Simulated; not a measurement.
# Pr2Ru2GeC, a composed functional: a self-consistent calculation at fixed positions

Program: an electronic-structure code (development build), plane waves with its own PAW datasets. The cell is a known structure type with other elements put in, at an estimated volume. It was generated, and needn't be a real material.

## Input

Lengths are in Å, energies in eV and positions fractional. Keys for the starting density, mixing and convergence are left out.

```yaml
crystal:
  lattice:
    - [-2.057634, 3.139014, 4.620899]
    - [4.115268, 0.0, 0.0]
    - [2.057634, 3.139014, -4.620899]
  atoms:
    - { symbol: Pr, position: [0.30991, 0.80991, 0.69009] }
    - { symbol: Pr, position: [0.69009, 0.19009, 0.30991] }
    - { symbol: Ru, position: [0.7956, 0.5, 0.7956] }
    - { symbol: Ru, position: [0.2044, 0.5, 0.2044] }
    - { symbol: Ge, position: [0.0, 0.0, 0.0] }
    - { symbol: C, position: [0.5, 0.5, 0.5] }
kpoints:
  mp_grid: { grid: [4, 5, 4], shift: [0.0, 0.5, 0.0] }
magnetization:
  spin_polarized: false
scf:
  occupations: { method: fermi_dirac }
  lower_state_search: standard
hamiltonian:
  pseudopotentials: { kind: paw }
  xc: { exchange: r2scan, correlation: pbe }
basis:
  ecutwfc: 500
```

## Result

- Free energy: -30229.5320 eV per cell, -5038.2553 eV per atom (its zero depends on the PAW datasets)
- Energy extrapolated to zero smearing: -30229.2048 eV per cell
- Valence electrons: 76
- k-points at the start of the run: 42 (the crystal's symmetry wasn't imposed)
- Spin: not polarised

Electrons near each atom are the smooth valence density's integral over a sphere (radii in Å: Pr 1.40, Ru 1.40, Ge 1.40, C 1.06). The spheres may overlap, only waves up to 11 Å⁻¹ are summed, and the values aren't ionic charges.

| Atom | Electrons |
|---|---|
| Pr 1 | 10.38 |
| Pr 2 | 10.38 |
| Ru 3 | 15.68 |
| Ru 4 | 15.68 |
| Ge 5 | 13.41 |
| C 6 | 4.10 |

Long-wave Fourier components of the smooth valence density, as its integral over the cell times exp(-iG·r), in electrons:

| h k l | d, Å | Re | Im |
|---|---|---|---|
| 1 0 0 | 5.193 | 9.39 | 0.00 |
| 0 0 1 | 5.193 | 9.41 | 0.00 |
| 1 0 -1 | 4.621 | 28.0 | 0.00 |
| 0 1 0 | 3.759 | -9.70 | 0.00 |
| 1 -1 -1 | 3.759 | -9.70 | 0.00 |
| 0 1 1 | 3.442 | -6.31 | 0.00 |
| 1 -1 0 | 3.442 | -6.31 | 0.00 |
| 1 0 1 | 3.139 | 7.24 | 0.00 |
| 1 0 -2 | 2.766 | 20.9 | 0.00 |
| 2 0 -1 | 2.766 | 21.0 | 0.00 |
| 0 1 -1 | 2.760 | 13.6 | 0.00 |
| 1 1 0 | 2.760 | 13.6 | 0.00 |
| 1 -1 -2 | 2.760 | 13.6 | 0.00 |
| 2 -1 -1 | 2.760 | 13.6 | 0.00 |

This state isn't known to be the ground state.
